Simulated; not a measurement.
# ClAl2Se2, a composed functional: a self-consistent calculation at fixed positions

Program: an electronic-structure code (development build), plane waves with its own PAW datasets. The cell is a known structure type with other elements put in, then strained and with its atoms displaced. It was generated, and needn't be a real material.

## Input

Lengths are in Å, energies in eV and positions fractional. Keys for the starting density, mixing and convergence are left out.

```yaml
crystal:
  lattice:
    - [4.404621, 0.110886, -0.046192]
    - [-2.10628, 3.769874, 0.092112]
    - [-0.079385, 0.13696, 7.42274]
  atoms:
    - { symbol: Cl, position: [0.009224, 0.02447, 0.992184] }
    - { symbol: Al, position: [0.363482, 0.698037, 0.627078] }
    - { symbol: Al, position: [0.691795, 0.299212, 0.369151] }
    - { symbol: Se, position: [0.341436, 0.65857, 0.267696] }
    - { symbol: Se, position: [0.664376, 0.306087, 0.721769] }
kpoints:
  mp_grid: { grid: [5, 5, 3], shift: [0.5, 0.0, 0.5] }
magnetization:
  spin_polarized: false
scf:
  occupations: { method: fermi_dirac }
  lower_state_search: "off"
hamiltonian:
  pseudopotentials: { kind: paw }
  xc: { exchange: { pbe: 0.82, rpw86: 0.18 }, correlation: vwn5 }
basis:
  ecutwfc: 420
```

## Result

- Free energy: -13235.9089 eV per cell, -2647.1818 eV per atom (its zero depends on the PAW datasets)
- Energy extrapolated to zero smearing: -13235.8853 eV per cell
- Valence electrons: 45
- k-points at the start of the run: 38
- Spin: not polarised

Electrons near each atom are the smooth valence density's integral over a sphere (radii in Å: Cl 1.28, Al 1.40, Se 1.40). The spheres may overlap, only waves up to 11 Å⁻¹ are summed, and the values aren't ionic charges.

| Atom | Electrons |
|---|---|
| Cl 1 | 6.20 |
| Al 2 | 1.92 |
| Al 3 | 1.90 |
| Se 4 | 14.95 |
| Se 5 | 15.00 |

Long-wave Fourier components of the smooth valence density, as its integral over the cell times exp(-iG·r), in electrons:

| h k l | d, Å | Re | Im |
|---|---|---|---|
| 0 0 1 | 7.418 | -0.88 | 0.14 |
| 1 0 0 | 3.899 | -9.51 | 0.12 |
| 0 1 0 | 3.820 | -6.97 | -1.96 |
| 1 -1 0 | 3.731 | -9.41 | 2.31 |
| 0 0 2 | 3.709 | -18.7 | -1.11 |
| 1 0 -1 | 3.453 | 25.6 | -1.50 |
| 1 0 1 | 3.450 | -12.2 | -0.53 |
| 0 1 1 | 3.449 | 25.8 | 2.78 |
| 1 -1 -1 | 3.385 | -12.1 | 2.80 |
| 0 1 -1 | 3.345 | -13.7 | -2.29 |
| 1 -1 1 | 3.284 | 25.1 | -1.45 |
| 0 1 2 | 2.712 | 6.85 | 0.44 |
| 1 0 -2 | 2.689 | 8.53 | -1.00 |
| 1 0 2 | 2.686 | 17.6 | 0.93 |

This state isn't known to be the ground state.
